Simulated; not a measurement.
# Eu2Sn3B, PBE: a self-consistent calculation at fixed positions

Program: an electronic-structure code (development build), plane waves with its own PAW datasets. The cell is a crystal's, with a point defect. It was generated, and needn't be a real material.

## Input

Lengths are in Å, energies in eV and positions fractional. Keys for the starting density, mixing and convergence are left out.

```yaml
crystal:
  lattice:
    - [-2.286161, 3.940841, 3.94586]
    - [4.64038, -0.076136, 0.11741]
    - [2.161196, 3.818218, -3.899448]
  atoms:
    - { symbol: Eu, position: [0.304047, 0.066127, 0.178053], spin: 7.0 }
    - { symbol: Eu, position: [0.693815, 0.954754, 0.802348], spin: 7.0 }
    - { symbol: Sn, position: [0.098121, 0.676042, 0.759193], spin: 0.0 }
    - { symbol: B, position: [0.749399, 0.661387, 0.414644], spin: 0.0 }
    - { symbol: Sn, position: [0.891382, 0.332666, 0.218403], spin: 0.0 }
    - { symbol: Sn, position: [0.274487, 0.360616, 0.608624], spin: 0.0 }
kpoints:
  mp_grid: { grid: [3, 5, 3], shift: [0.0, 0.5, 0.5] }
magnetization:
  spin_polarized: true
scf:
  occupations: { method: fermi_dirac }
  lower_state_search: "off"
hamiltonian:
  pseudopotentials: { kind: paw }
  xc: pbe
basis:
  ecutwfc: 420
```

## Result

- Free energy: -35760.7993 eV per cell, -5960.1332 eV per atom (its zero depends on the PAW datasets)
- Energy extrapolated to zero smearing: -35760.7078 eV per cell
- Valence electrons: 79
- k-points at the start of the run: 23
- Spin: collinear
- Total spin moment of the cell: about 14.5 μB

Electrons near each atom are the smooth valence density's integral over a sphere (radii in Å: Eu 1.40, Sn 1.40, B 1.15). The spheres may overlap, only waves up to 11 Å⁻¹ are summed, and the values aren't ionic charges. The spin moments are the program's own, from other spheres that don't overlap.

| Atom | Electrons | Spin moment, μB |
|---|---|---|
| Eu 1 | 14.86 | 6.82 |
| Eu 2 | 14.83 | 6.80 |
| Sn 3 | 12.52 | -0.01 |
| B 4 | 2.23 | 0.01 |
| Sn 5 | 12.33 | 0.01 |
| Sn 6 | 12.48 | 0.00 |

Long-wave Fourier components of the smooth valence density, as its integral over the cell times exp(-iG·r), in electrons:

| h k l | d, Å | Re | Im |
|---|---|---|---|
| 1 0 0 | 5.590 | 7.27 | -8.58 |
| 0 0 1 | 5.517 | 2.48 | 6.98 |
| 0 1 0 | 4.094 | 5.55 | -7.40 |
| 1 -1 0 | 4.037 | -7.90 | 3.06 |
| 1 0 -1 | 3.977 | 1.66 | 6.41 |
| 0 1 1 | 3.922 | -6.11 | 0.17 |
| 1 -1 -1 | 3.920 | 7.08 | -7.34 |
| 1 0 1 | 3.878 | -1.37 | 4.81 |
| 0 1 -1 | 2.887 | 25.4 | 3.76 |
| 1 1 0 | 2.863 | -15.5 | 5.95 |
| 1 -1 1 | 2.847 | -21.2 | -0.58 |
| 2 -1 0 | 2.805 | -28.5 | -8.83 |
| 2 0 0 | 2.795 | -18.4 | 2.35 |
| 1 1 1 | 2.784 | -31.0 | -7.73 |

This state isn't known to be the ground state.
